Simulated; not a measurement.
# Ba2Ti2O6, PBE +U: a self-consistent calculation at fixed positions

Program: an electronic-structure code (development build), plane waves with its own PAW datasets. The cell matches entry 1513252 of the Crystallography Open Database, at 1.038 times its volume per atom.

## Input

Lengths are in Å, energies in eV and positions fractional. Keys for the starting density, mixing and convergence are left out.

```yaml
crystal:
  lattice:
    - [8.08181476, 0.0, 0.0]
    - [0.0, 4.04090738, 0.0]
    - [0.0, 0.0, 4.09224782]
  atoms:
    - { symbol: Ba, position: [0.0, 0.0, 0.0] }
    - { symbol: Ba, position: [0.5, 0.0, 0.0] }
    - { symbol: Ti, position: [0.25, 0.5, 0.476] }
    - { symbol: Ti, position: [0.75, 0.5, 0.476] }
    - { symbol: O, position: [0.25, 0.5, 0.043] }
    - { symbol: O, position: [0.75, 0.5, 0.043] }
    - { symbol: O, position: [0.0, 0.5, 0.533] }
    - { symbol: O, position: [0.5, 0.5, 0.533] }
    - { symbol: O, position: [0.25, 0.0, 0.533] }
    - { symbol: O, position: [0.75, 0.0, 0.533] }
kpoints:
  mp_grid: { grid: [3, 5, 5], shift: [0.5, 0.5, 0.0] }
magnetization:
  spin_polarized: false
scf:
  occupations: { method: fermi_dirac }
hamiltonian:
  pseudopotentials: { kind: paw }
  xc: pbe
  hubbard:
    projectors: all-electron-ortho-atomic
    sites: [{ species: Ti, l: d, u_eff: 6.32 }]
basis:
  ecutwfc: 420
```

## Result

- Free energy: -20308.2650 eV per cell, -2030.8265 eV per atom (its zero depends on the PAW datasets)
- Energy extrapolated to zero smearing: -20308.2650 eV per cell
- Valence electrons: 80
- k-points at the start of the run: 18
- Spin: not polarised

Electrons near each atom are the smooth valence density's integral over a sphere (radii in Å: Ba 1.40, Ti 1.40, O 0.95). The spheres may overlap, only waves up to 11 Å⁻¹ are summed, and the values aren't ionic charges.

| Atom | Electrons |
|---|---|
| Ba 1 | 7.43 |
| Ba 2 | 7.43 |
| Ti 3 | 11.65 |
| Ti 4 | 11.65 |
| O 5 | 5.76 |
| O 6 | 5.76 |
| O 7 | 5.72 |
| O 8 | 5.72 |
| O 9 | 5.72 |
| O 10 | 5.72 |

Eigenvalues of the Hubbard occupation matrices (for one spin):

- Ti 3 3d: 0.14 0.17 0.17 0.27 0.30
- Ti 4 3d: 0.14 0.17 0.17 0.27 0.30

Long-wave Fourier components of the smooth valence density, as its integral over the cell times exp(-iG·r), in electrons:

| h k l | d, Å | Re | Im |
|---|---|---|---|
| 0 0 1 | 4.092 | -16.7 | -1.12 |
| 0 1 0 | 4.041 | -16.8 | 0.00 |
| 2 0 0 | 4.041 | -16.8 | 0.00 |
| 0 1 1 | 2.875 | 11.3 | 4.51 |
| 0 1 -1 | 2.875 | 11.3 | -4.51 |
| 2 0 1 | 2.875 | 11.3 | 4.51 |
| 2 0 -1 | 2.875 | 11.3 | -4.51 |
| 2 1 0 | 2.857 | 11.0 | 0.00 |
| 2 -1 0 | 2.857 | 11.0 | 0.00 |
| 2 1 1 | 2.343 | 14.2 | -6.83 |
| 2 1 -1 | 2.343 | 14.2 | 6.83 |
| 2 -1 1 | 2.343 | 14.2 | -6.83 |
| 2 -1 -1 | 2.343 | 14.2 | 6.83 |
| 0 0 2 | 2.046 | 28.3 | -5.51 |

This state isn't known to be the ground state.
